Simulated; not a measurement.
# Cd6Sb6Ca3, r2SCAN: a self-consistent calculation at fixed positions

Program: an electronic-structure code (development build), plane waves with its own PAW datasets. The cell is a slab in vacuum. It was generated, and needn't be a real material.

## Input

Lengths are in Å, energies in eV and positions fractional. Keys for the starting density, mixing and convergence are left out.

```yaml
crystal:
  lattice:
    - [4.657531, 0.0, 0.0]
    - [2.346255, 4.032559, 0.0]
    - [0.0, 0.0, 38.29004144]
  atoms:
    - { symbol: Cd, position: [0.274248, 0.407961, 0.38583114] }
    - { symbol: Cd, position: [0.31183, 0.381023, 0.58481423] }
    - { symbol: Cd, position: [0.325761, 0.360668, 0.77801017] }
    - { symbol: Cd, position: [0.672646, 0.608293, 0.34408433] }
    - { symbol: Cd, position: [0.657732, 0.722964, 0.53264062] }
    - { symbol: Cd, position: [0.637303, 0.778787, 0.74270646] }
    - { symbol: Sb, position: [0.456224, 0.236576, 0.30093636] }
    - { symbol: Sb, position: [0.30563, 0.292939, 0.50467971] }
    - { symbol: Sb, position: [0.294147, 0.431173, 0.70868246] }
    - { symbol: Sb, position: [0.642488, 0.704366, 0.22198984] }
    - { symbol: Sb, position: [0.682984, 0.597499, 0.41249749] }
    - { symbol: Sb, position: [0.762202, 0.68457, 0.6115698] }
    - { symbol: Ca, position: [0.012963, 0.013801, 0.26282624] }
    - { symbol: Ca, position: [0.08423, 0.977323, 0.47205354] }
    - { symbol: Ca, position: [0.932457, 0.06714, 0.66065362] }
kpoints:
  mp_grid: { grid: [5, 5, 1], shift: [0.0, 0.0, 0.0] }
magnetization:
  spin_polarized: false
scf:
  occupations: { method: gaussian, width: 0.1153 }
  lower_state_search: "off"
hamiltonian:
  pseudopotentials: { kind: paw }
  xc: r2scan
efield:
  axis: 3
  dipole_correction: true
  amplitude: -0.227
basis:
  ecutwfc: 500
```

## Result

- Free energy: -94069.4164 eV per cell, -6271.2944 eV per atom (its zero depends on the PAW datasets)
- Energy extrapolated to zero smearing: -94069.3924 eV per cell
- Valence electrons: 240
- k-points at the start of the run: 13
- Spin: not polarised

Electrons near each atom are the smooth valence density's integral over a sphere (radii in Å: Cd 1.40, Sb 1.40, Ca 1.40). The spheres may overlap, only waves up to 11 Å⁻¹ are summed, and the values aren't ionic charges.

| Atom | Electrons |
|---|---|
| Cd 1 | 18.79 |
| Cd 2 | 18.80 |
| Cd 3 | 18.68 |
| Cd 4 | 18.75 |
| Cd 5 | 18.79 |
| Cd 6 | 18.70 |
| Sb 7 | 13.17 |
| Sb 8 | 13.43 |
| Sb 9 | 13.25 |
| Sb 10 | 12.97 |
| Sb 11 | 13.30 |
| Sb 12 | 13.33 |
| Ca 13 | 8.55 |
| Ca 14 | 8.56 |
| Ca 15 | 8.38 |

Long-wave Fourier components of the smooth valence density, as its integral over the cell times exp(-iG·r), in electrons:

| h k l | d, Å | Re | Im |
|---|---|---|---|
| 0 0 1 | 38.290 | -121 | 8.70 |
| 0 0 2 | 19.145 | -34.7 | 7.97 |
| 0 0 3 | 12.763 | 19.6 | -10.2 |
| 0 0 4 | 9.572 | 28.6 | -24.2 |
| 0 0 5 | 7.658 | 13.9 | 44.7 |
| 0 0 6 | 6.382 | -32.5 | -20.8 |
| 0 0 7 | 5.470 | -17.7 | -4.94 |
| 0 0 8 | 4.786 | 33.6 | 0.44 |
| 0 0 9 | 4.254 | -12.7 | 9.41 |
| 1 1 0 | 4.041 | -59.8 | 9.92 |
| 0 1 0 | 4.033 | -55.4 | 7.75 |
| 1 0 0 | 4.026 | -50.6 | -0.60 |
| 1 1 1 | 4.019 | 1.36 | -18.7 |
| 1 1 -1 | 4.019 | 60.6 | 17.0 |

This state isn't known to be the ground state.
